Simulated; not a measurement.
# Cd, a composed functional: a self-consistent calculation at fixed positions

Program: an electronic-structure code (development build), plane waves with its own PAW datasets. The system is an isolated atom, molecule or cluster in a periodic box.

## Input

Lengths are in Å, energies in eV and positions fractional. Keys for the starting density, mixing and convergence are left out.

```yaml
crystal:
  lattice:
    - [8.984281, 0.0, 0.0]
    - [0.0, 9.395315, 0.0]
    - [0.0, 0.0, 10.520396]
  atoms:
    - { symbol: Cd, position: [0.33623, 0.466614, 0.599163] }
kpoints:
  mp_grid: { grid: [1, 1, 1], shift: [0.0, 0.0, 0.0] }
magnetization:
  spin_polarized: false
scf:
  occupations: { method: gaussian, width: 0.115 }
  lower_state_search: "off"
hamiltonian:
  pseudopotentials: { kind: paw }
  xc: { exchange: { pbe: 0.57, rpw86: 0.43 }, correlation: pbe }
basis:
  ecutwfc: 420
```

## Result

- Free energy: -8274.0852 eV per cell, -8274.0852 eV per atom (its zero depends on the PAW datasets)
- Energy extrapolated to zero smearing: -8274.0852 eV per cell
- Valence electrons: 20
- k-points at the start of the run: 1
- Spin: not polarised

Electrons near each atom are the smooth valence density's integral over a sphere (radii in Å: Cd 1.40). The spheres may overlap, only waves up to 11 Å⁻¹ are summed, and the values aren't ionic charges.

| Atom | Electrons |
|---|---|
| Cd 1 | 18.59 |

Long-wave Fourier components of the smooth valence density, as its integral over the cell times exp(-iG·r), in electrons:

| h k l | d, Å | Re | Im |
|---|---|---|---|
| 0 0 1 | 10.520 | -15.6 | 11.2 |
| 0 1 0 | 9.395 | -18.6 | -3.97 |
| 1 0 0 | 8.984 | -9.78 | -16.3 |
| 0 1 1 | 7.008 | 16.8 | -7.38 |
| 0 1 -1 | 7.008 | 12.4 | 13.6 |
| 1 0 1 | 6.832 | 16.8 | 7.22 |
| 1 0 -1 | 6.832 | -1.49 | 18.2 |
| 1 1 0 | 6.493 | 5.91 | 17.1 |
| 1 -1 0 | 6.493 | 12.4 | 13.2 |
| 1 1 1 | 5.526 | -14.3 | -10.1 |
| 1 1 -1 | 5.526 | 5.03 | -16.8 |
| 1 -1 1 | 5.526 | -17.2 | -3.41 |
| 1 -1 -1 | 5.526 | -2.24 | -17.4 |
| 0 0 2 | 5.260 | 5.52 | -16.4 |

This state isn't known to be the ground state.
